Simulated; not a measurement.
# O4ClBi2Dy, PBE: a self-consistent calculation at fixed positions

Program: an electronic-structure code (development build), plane waves with its own PAW datasets. The cell is disordered. It was generated, and needn't be a real material.

## Input

Lengths are in Å, energies in eV and positions fractional. Keys for the starting density, mixing and convergence are left out.

```yaml
crystal:
  lattice:
    - [6.080969, -1.008153, 0.30643]
    - [-0.570315, 4.814509, -1.588964]
    - [-0.150178, 0.982388, 4.930968]
  atoms:
    - { symbol: O, position: [0.09427, 0.413576, 0.649004] }
    - { symbol: O, position: [0.843125, 0.269425, 0.382624] }
    - { symbol: O, position: [0.546891, 0.539683, 0.843877] }
    - { symbol: O, position: [0.594995, 0.392565, 0.254446] }
    - { symbol: Cl, position: [0.798073, 0.80838, 0.620865] }
    - { symbol: Bi, position: [0.216044, 0.456457, 0.155548] }
    - { symbol: Bi, position: [0.927012, 0.853261, 0.131557] }
    - { symbol: Dy, position: [0.363678, 0.968179, 0.725414] }
kpoints:
  mp_grid: { grid: [3, 4, 4], shift: [0.5, 0.5, 0.0] }
magnetization:
  spin_polarized: false
scf:
  occupations: { method: fermi_dirac }
  lower_state_search: "off"
hamiltonian:
  pseudopotentials: { kind: paw }
  xc: pbe
basis:
  ecutwfc: 420
```

## Result

- Free energy: -38735.3481 eV per cell, -4841.9185 eV per atom (its zero depends on the PAW datasets)
- Energy extrapolated to zero smearing: -38734.8898 eV per cell
- Valence electrons: 81
- k-points at the start of the run: 24
- Spin: not polarised

Electrons near each atom are the smooth valence density's integral over a sphere (radii in Å: O 0.95, Cl 1.28, Bi 1.40, Dy 1.40). The spheres may overlap, only waves up to 11 Å⁻¹ are summed, and the values aren't ionic charges.

| Atom | Electrons |
|---|---|
| O 1 | 5.37 |
| O 2 | 5.32 |
| O 3 | 5.41 |
| O 4 | 5.33 |
| Cl 5 | 6.25 |
| Bi 6 | 12.70 |
| Bi 7 | 12.72 |
| Dy 8 | 17.68 |

Long-wave Fourier components of the smooth valence density, as its integral over the cell times exp(-iG·r), in electrons:

| h k l | d, Å | Re | Im |
|---|---|---|---|
| 1 0 0 | 5.918 | 1.85 | -7.67 |
| 0 0 1 | 4.989 | 3.36 | 1.89 |
| 0 1 0 | 4.859 | -1.20 | 3.89 |
| 1 -1 0 | 4.419 | 2.93 | -1.44 |
| 1 0 -1 | 3.908 | -9.31 | 10.5 |
| 1 0 1 | 3.728 | 10.2 | -19.2 |
| 0 1 -1 | 3.724 | 3.40 | -9.07 |
| 1 -1 1 | 3.446 | 17.5 | -11.3 |
| 1 1 0 | 3.322 | -4.49 | 2.06 |
| 0 1 1 | 3.280 | -10.7 | 19.7 |
| 1 -1 -1 | 3.185 | 5.16 | 9.14 |
| 2 0 0 | 2.959 | -1.78 | 10.7 |
| 1 1 -1 | 2.922 | -16.6 | 22.2 |
| 2 -1 0 | 2.922 | 10.8 | 24.6 |

This state isn't known to be the ground state.
